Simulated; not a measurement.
# Pb2CoTeO6, r2SCAN: a self-consistent calculation at fixed positions

Program: an electronic-structure code (development build), plane waves with its own PAW datasets. The cell is strained, with displaced atoms. It was generated, and needn't be a real material.

## Input

Lengths are in Å, energies in eV and positions fractional. Keys for the starting density, mixing and convergence are left out.

```yaml
crystal:
  lattice:
    - [-2.843573, 2.862046, 3.898634]
    - [2.787999, -2.828414, 3.835537]
    - [2.806277, 2.791118, -3.874845]
  atoms:
    - { symbol: Pb, position: [0.270264, 0.737183, 0.494694] }
    - { symbol: Pb, position: [0.757429, 0.313395, 0.5318] }
    - { symbol: Co, position: [0.998787, 0.999067, 0.024396] }
    - { symbol: Te, position: [0.489936, 0.484332, 0.02142] }
    - { symbol: O, position: [0.272044, 0.297056, 0.535092] }
    - { symbol: O, position: [0.258974, 0.732159, 0.974687] }
    - { symbol: O, position: [0.725729, 0.710207, 0.425901] }
    - { symbol: O, position: [0.705018, 0.27201, 0.012263] }
    - { symbol: O, position: [0.247334, 0.246923, 0.968655] }
    - { symbol: O, position: [0.765069, 0.714862, 0.99783] }
kpoints:
  mp_grid: { grid: [4, 4, 5], shift: [0.0, 0.0, 0.5] }
magnetization:
  spin_polarized: false
scf:
  occupations: { method: fermi_dirac, width: 0.0853 }
  lower_state_search: "off"
hamiltonian:
  pseudopotentials: { kind: paw }
  xc: r2scan
basis:
  ecutwfc: 500
```

## Result

- Free energy: -39369.8732 eV per cell, -3936.9873 eV per atom (its zero depends on the PAW datasets)
- Energy extrapolated to zero smearing: -39369.8352 eV per cell
- Valence electrons: 97
- k-points at the start of the run: 42
- Spin: not polarised

Electrons near each atom are the smooth valence density's integral over a sphere (radii in Å: Pb 1.40, Co 1.39, Te 1.40, O 0.95). The spheres may overlap, only waves up to 11 Å⁻¹ are summed, and the values aren't ionic charges.

| Atom | Electrons |
|---|---|
| Pb 1 | 11.78 |
| Pb 2 | 11.84 |
| Co 3 | 16.54 |
| Te 4 | 17.30 |
| O 5 | 5.77 |
| O 6 | 5.76 |
| O 7 | 6.08 |
| O 8 | 5.96 |
| O 9 | 6.01 |
| O 10 | 5.76 |

Long-wave Fourier components of the smooth valence density, as its integral over the cell times exp(-iG·r), in electrons:

| h k l | d, Å | Re | Im |
|---|---|---|---|
| 1 0 0 | 4.582 | -0.98 | -0.77 |
| 1 0 -1 | 4.563 | 0.28 | 0.10 |
| 0 1 -1 | 4.545 | 2.32 | -0.45 |
| 0 1 0 | 4.502 | -7.29 | -0.41 |
| 1 -1 0 | 4.002 | 17.6 | -4.23 |
| 0 0 1 | 3.950 | 17.1 | -1.82 |
| 1 1 -1 | 3.867 | 16.0 | 7.91 |
| 1 -1 1 | 2.826 | 25.8 | -6.68 |
| 2 0 -1 | 2.804 | 26.2 | 2.23 |
| 1 -1 -1 | 2.797 | 25.9 | 2.42 |
| 1 1 -2 | 2.769 | 24.7 | 9.71 |
| 0 2 -1 | 2.759 | 23.9 | -0.09 |
| 1 1 0 | 2.757 | 25.5 | -1.40 |
| 2 -1 0 | 2.420 | 12.0 | 0.32 |

This state isn't known to be the ground state.
